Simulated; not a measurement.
# PtF12ZnCaPb, a composed functional: a self-consistent calculation at fixed positions

Program: an electronic-structure code (development build), plane waves with its own PAW datasets. The cell is a stack of two films. It was generated, and needn't be a real material.

## Input

Lengths are in Å, energies in eV and positions fractional. Keys for the starting density, mixing and convergence are left out.

```yaml
crystal:
  lattice:
    - [5.696522, -0.049179, 0.100613]
    - [-2.674419, 4.821705, -0.034814]
    - [0.174437, 0.02408, 9.992843]
  atoms:
    - { symbol: Pt, position: [0.163285, 0.910733, 0.343829] }
    - { symbol: F, position: [0.00109, 0.019819, 0.210154] }
    - { symbol: F, position: [0.105219, 0.49573, 0.058662] }
    - { symbol: F, position: [0.943259, 0.509932, 0.288843] }
    - { symbol: F, position: [0.585784, 0.438096, 0.104565] }
    - { symbol: F, position: [0.482919, 0.959669, 0.25509] }
    - { symbol: F, position: [0.647578, 0.946464, 0.021477] }
    - { symbol: Zn, position: [0.791456, 0.228471, 0.157467] }
    - { symbol: F, position: [0.107116, 0.887371, 0.878238] }
    - { symbol: F, position: [0.270115, 0.719556, 0.602554] }
    - { symbol: F, position: [0.774656, 0.224578, 0.600698] }
    - { symbol: F, position: [0.611375, 0.394779, 0.874838] }
    - { symbol: F, position: [0.276356, 0.227891, 0.594572] }
    - { symbol: F, position: [0.603267, 0.890294, 0.880023] }
    - { symbol: Ca, position: [0.443828, 0.063184, 0.737251] }
    - { symbol: Pb, position: [0.110564, 0.395556, 0.460269] }
kpoints:
  mp_grid: { grid: [4, 4, 2], shift: [0.5, 0.5, 0.0] }
magnetization:
  spin_polarized: false
scf:
  occupations: { method: gaussian, width: 0.281 }
  lower_state_search: "off"
hamiltonian:
  pseudopotentials: { kind: paw }
  xc: { exchange: { pbe: 0.65, slater: 0.35 }, correlation: pbesol }
basis:
  ecutwfc: 420
```

## Result

- Free energy: -38880.4747 eV per cell, -2430.0297 eV per atom (its zero depends on the PAW datasets)
- Energy extrapolated to zero smearing: -38880.1896 eV per cell
- Valence electrons: 138
- k-points at the start of the run: 16
- Spin: not polarised

Electrons near each atom are the smooth valence density's integral over a sphere (radii in Å: Pt 1.40, F 0.96, Zn 1.40, Ca 1.40, Pb 1.40). The spheres may overlap, only waves up to 11 Å⁻¹ are summed, and the values aren't ionic charges.

| Atom | Electrons |
|---|---|
| Pt 1 | 17.07 |
| F 2 | 6.67 |
| F 3 | 6.54 |
| F 4 | 6.76 |
| F 5 | 6.49 |
| F 6 | 6.74 |
| F 7 | 6.62 |
| Zn 8 | 12.02 |
| F 9 | 6.50 |
| F 10 | 6.68 |
| F 11 | 6.70 |
| F 12 | 6.50 |
| F 13 | 6.69 |
| F 14 | 6.60 |
| Ca 15 | 8.92 |
| Pb 16 | 12.08 |

Long-wave Fourier components of the smooth valence density, as its integral over the cell times exp(-iG·r), in electrons:

| h k l | d, Å | Re | Im |
|---|---|---|---|
| 0 0 1 | 9.988 | 0.29 | -18.8 |
| 0 0 2 | 4.994 | -6.09 | -3.18 |
| 1 0 0 | 4.956 | 7.23 | -8.87 |
| 1 -1 0 | 4.838 | -30.9 | -6.05 |
| 0 1 0 | 4.798 | 17.0 | -13.2 |
| 1 0 1 | 4.499 | -12.7 | 5.25 |
| 1 -1 1 | 4.401 | 3.57 | 6.23 |
| 1 0 -1 | 4.382 | -17.4 | 53.0 |
| 0 1 1 | 4.334 | 2.00 | 5.03 |
| 0 1 -1 | 4.316 | 2.07 | 4.40 |
| 1 -1 -1 | 4.309 | 2.21 | -4.36 |
| 1 0 2 | 3.578 | 14.6 | 3.53 |
| 1 -1 2 | 3.523 | 24.6 | 30.9 |
| 0 1 2 | 3.469 | -44.5 | 7.31 |

This state isn't known to be the ground state.
